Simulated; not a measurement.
# InRb2Cl6Cd, Hartree-Fock: a self-consistent calculation at fixed positions

Program: an electronic-structure code (development build), plane waves with its own PAW datasets. The cell is a known structure type with other elements put in, at an estimated volume. It was generated, and needn't be a real material.

## Input

Lengths are in Å, energies in eV and positions fractional. Keys for the starting density, mixing and convergence are left out.

```yaml
crystal:
  lattice:
    - [0.0, 5.256792, 5.256792]
    - [5.256792, 0.0, 5.256792]
    - [5.256792, 5.256792, 0.0]
  atoms:
    - { symbol: In, position: [0.5, 0.5, 0.5] }
    - { symbol: Rb, position: [0.25, 0.25, 0.25] }
    - { symbol: Rb, position: [0.75, 0.75, 0.75] }
    - { symbol: Cl, position: [0.73859, 0.26141, 0.26141] }
    - { symbol: Cl, position: [0.26141, 0.73859, 0.26141] }
    - { symbol: Cl, position: [0.26141, 0.73859, 0.73859] }
    - { symbol: Cl, position: [0.73859, 0.26141, 0.73859] }
    - { symbol: Cl, position: [0.26141, 0.26141, 0.73859] }
    - { symbol: Cl, position: [0.73859, 0.73859, 0.26141] }
    - { symbol: Cd, position: [0.0, 0.0, 0.0] }
kpoints:
  mp_grid: { grid: [2, 2, 2], shift: [0, 0, 0] }
magnetization:
  spin_polarized: false
scf:
  occupations: { method: cold, width: 0.0505 }
hamiltonian:
  pseudopotentials: { kind: paw }
  xc: hf
basis:
  ecutwfc: 420
```

## Result

The hybrid ran on the mesh above. Its free energy and density were then corrected to a 3×3×3 mesh, by adding the change that a PBE run showed between the two meshes.

- Free energy: -26594.9456 eV per cell, -2659.4946 eV per atom (its zero depends on the PAW datasets)
- Valence electrons: 93
- k-points at the start of the run: 3
- Spin: not polarised

Electrons near each atom are the smooth valence density's integral over a sphere (radii in Å: In 1.40, Rb 1.40, Cl 1.28, Cd 1.40). The spheres may overlap, only waves up to 11 Å⁻¹ are summed, and the values aren't ionic charges.

| Atom | Electrons |
|---|---|
| In 1 | 11.34 |
| Rb 2 | 7.41 |
| Rb 3 | 7.41 |
| Cl 4 | 6.30 |
| Cl 5 | 6.30 |
| Cl 6 | 6.30 |
| Cl 7 | 6.30 |
| Cl 8 | 6.30 |
| Cl 9 | 6.30 |
| Cd 10 | 18.51 |

Long-wave Fourier components of the smooth valence density, as its integral over the cell times exp(-iG·r), in electrons:

| h k l | d, Å | Re | Im |
|---|---|---|---|
| 0 0 1 | 6.070 | 4.30 | 0.00 |
| 0 1 0 | 6.070 | 4.30 | 0.00 |
| 1 0 0 | 6.070 | 4.30 | 0.00 |
| 1 1 1 | 6.070 | 4.30 | 0.00 |
| 0 1 1 | 5.257 | 25.8 | 0.00 |
| 1 0 1 | 5.257 | 25.8 | 0.00 |
| 1 1 0 | 5.257 | 25.8 | 0.00 |
| 0 1 -1 | 3.717 | 25.2 | 0.00 |
| 1 0 -1 | 3.717 | 25.2 | 0.00 |
| 1 1 2 | 3.717 | 25.2 | 0.00 |
| 1 2 1 | 3.717 | 25.2 | 0.00 |
| 1 -1 0 | 3.717 | 25.2 | 0.00 |
| 2 1 1 | 3.717 | 25.2 | 0.00 |
| 0 1 2 | 3.170 | 6.68 | 0.00 |

This state isn't known to be the ground state.
